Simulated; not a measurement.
# Rb2Be3S4, PBE: a self-consistent calculation at fixed positions

Program: an electronic-structure code (development build), plane waves with its own PAW datasets. The cell is a known structure type with other elements put in, then strained and with its atoms displaced. It was generated, and needn't be a real material.

## Input

Lengths are in Å, energies in eV and positions fractional. Keys for the starting density, mixing and convergence are left out.

```yaml
crystal:
  lattice:
    - [-3.005872, 5.103816, -0.052924]
    - [2.986763, -0.076198, 6.260693]
    - [2.946521, 5.068829, -0.04277]
  atoms:
    - { symbol: Rb, position: [0.342043, 0.699796, 0.654794] }
    - { symbol: Rb, position: [0.630849, 0.284379, 0.364578] }
    - { symbol: Be, position: [0.996387, 0.990134, 0.00185] }
    - { symbol: S, position: [0.278642, 0.23862, 0.08484] }
    - { symbol: S, position: [0.963864, 0.24573, 0.698353] }
    - { symbol: S, position: [0.676275, 0.75191, 0.980888] }
    - { symbol: S, position: [0.060937, 0.755531, 0.265561] }
    - { symbol: Be, position: [0.022262, 0.015701, 0.487891] }
    - { symbol: Be, position: [0.507116, 0.991883, 0.984654] }
kpoints:
  mp_grid: { grid: [4, 3, 4], shift: [0.0, 0.0, 0.5] }
magnetization:
  spin_polarized: false
scf:
  occupations: { method: fermi_dirac }
  lower_state_search: "off"
hamiltonian:
  pseudopotentials: { kind: paw }
  xc: pbe
basis:
  ecutwfc: 420
```

## Result

- Free energy: -10426.2009 eV per cell, -1158.4668 eV per atom (its zero depends on the PAW datasets)
- Energy extrapolated to zero smearing: -10426.1996 eV per cell
- Valence electrons: 48
- k-points at the start of the run: 24
- Spin: not polarised

Electrons near each atom are the smooth valence density's integral over a sphere (radii in Å: Rb 1.40, Be 1.31, S 1.32). The spheres may overlap, only waves up to 11 Å⁻¹ are summed, and the values aren't ionic charges.

| Atom | Electrons |
|---|---|
| Rb 1 | 7.48 |
| Rb 2 | 7.48 |
| Be 3 | 1.72 |
| S 4 | 5.38 |
| S 5 | 5.35 |
| S 6 | 5.35 |
| S 7 | 5.35 |
| Be 8 | 1.91 |
| Be 9 | 1.86 |

Long-wave Fourier components of the smooth valence density, as its integral over the cell times exp(-iG·r), in electrons:

| h k l | d, Å | Re | Im |
|---|---|---|---|
| 0 1 0 | 6.255 | 1.07 | -0.15 |
| 1 0 1 | 5.085 | 1.57 | 0.54 |
| 1 -1 0 | 4.794 | -0.43 | 0.88 |
| 1 0 0 | 4.752 | -0.82 | -1.82 |
| 0 0 1 | 4.742 | -0.05 | -1.52 |
| 0 1 1 | 4.721 | -0.23 | 1.72 |
| 1 -1 1 | 3.982 | -4.79 | -0.85 |
| 1 1 1 | 3.910 | -3.45 | 0.37 |
| 1 -2 0 | 3.264 | 5.77 | 0.59 |
| 0 1 -1 | 3.242 | 5.34 | 2.32 |
| 1 1 0 | 3.225 | 5.23 | -0.12 |
| 0 2 1 | 3.220 | 4.94 | 1.64 |
| 0 2 0 | 3.127 | -17.6 | -1.05 |
| 1 -1 -1 | 2.976 | 18.0 | 1.61 |

This state isn't known to be the ground state.
